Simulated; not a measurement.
# Ca2In4P4, PBEsol: a self-consistent calculation at fixed positions

Program: an electronic-structure code (development build), plane waves with its own PAW datasets. The cell matches entry 2017323 of the Crystallography Open Database, at 0.996 times its volume per atom.

## Input

Lengths are in Å, energies in eV and positions fractional. Keys for the starting density, mixing and convergence are left out.

```yaml
crystal:
  lattice:
    - [2.008285, 3.478447, 0.0]
    - [-2.008285, 3.478447, 0.0]
    - [0.0, 0.0, 17.384497]
  atoms:
    - { symbol: Ca, position: [0.0, 0.0, 0.5] }
    - { symbol: Ca, position: [0.0, 0.0, 0.0] }
    - { symbol: In, position: [0.6667, 0.6666, 0.32934] }
    - { symbol: In, position: [0.3334, 0.3333, 0.82934] }
    - { symbol: In, position: [0.6667, 0.6666, 0.17066] }
    - { symbol: In, position: [0.3333, 0.3333, 0.67066] }
    - { symbol: P, position: [0.3333, 0.3334, 0.39679] }
    - { symbol: P, position: [0.6666, 0.6667, 0.89679] }
    - { symbol: P, position: [0.3333, 0.3334, 0.10321] }
    - { symbol: P, position: [0.6667, 0.6667, 0.60321] }
kpoints:
  mp_grid: { grid: [5, 5, 1], shift: [0.0, 0.0, 0.5] }
magnetization:
  spin_polarized: false
scf:
  occupations: { method: fermi_dirac, width: 0.0583 }
  lower_state_search: "off"
hamiltonian:
  pseudopotentials: { kind: paw }
  xc: pbesol
basis:
  ecutwfc: 420
```

## Result

- Free energy: -28655.3628 eV per cell, -2865.5363 eV per atom (its zero depends on the PAW datasets)
- Energy extrapolated to zero smearing: -28655.3628 eV per cell
- Valence electrons: 92
- k-points at the start of the run: 9
- Spin: not polarised

Electrons near each atom are the smooth valence density's integral over a sphere (radii in Å: Ca 1.40, In 1.40, P 1.39). The spheres may overlap, only waves up to 11 Å⁻¹ are summed, and the values aren't ionic charges.

| Atom | Electrons |
|---|---|
| Ca 1 | 8.47 |
| Ca 2 | 8.47 |
| In 3 | 11.54 |
| In 4 | 11.54 |
| In 5 | 11.54 |
| In 6 | 11.54 |
| P 7 | 4.56 |
| P 8 | 4.56 |
| P 9 | 4.56 |
| P 10 | 4.56 |

Long-wave Fourier components of the smooth valence density, as its integral over the cell times exp(-iG·r), in electrons:

| h k l | d, Å | Re | Im |
|---|---|---|---|
| 0 0 2 | 8.692 | -3.05 | 0.00 |
| 0 0 4 | 4.346 | -12.1 | 0.00 |
| 0 1 0 | 3.478 | -9.41 | 0.00 |
| 1 0 0 | 3.478 | -9.40 | 0.00 |
| 1 1 0 | 3.478 | -9.40 | 0.00 |
| 0 1 1 | 3.411 | 20.6 | 0.01 |
| 0 1 -1 | 3.411 | -20.6 | -0.01 |
| 1 1 1 | 3.411 | -20.6 | 0.00 |
| 1 1 -1 | 3.411 | 20.6 | 0.01 |
| 1 0 1 | 3.411 | 20.6 | 0.00 |
| 1 0 -1 | 3.411 | -20.6 | 0.01 |
| 0 1 2 | 3.229 | 19.5 | 0.00 |
| 0 1 -2 | 3.229 | 19.5 | 0.00 |
| 1 1 2 | 3.229 | 19.5 | 0.01 |

This state isn't known to be the ground state.
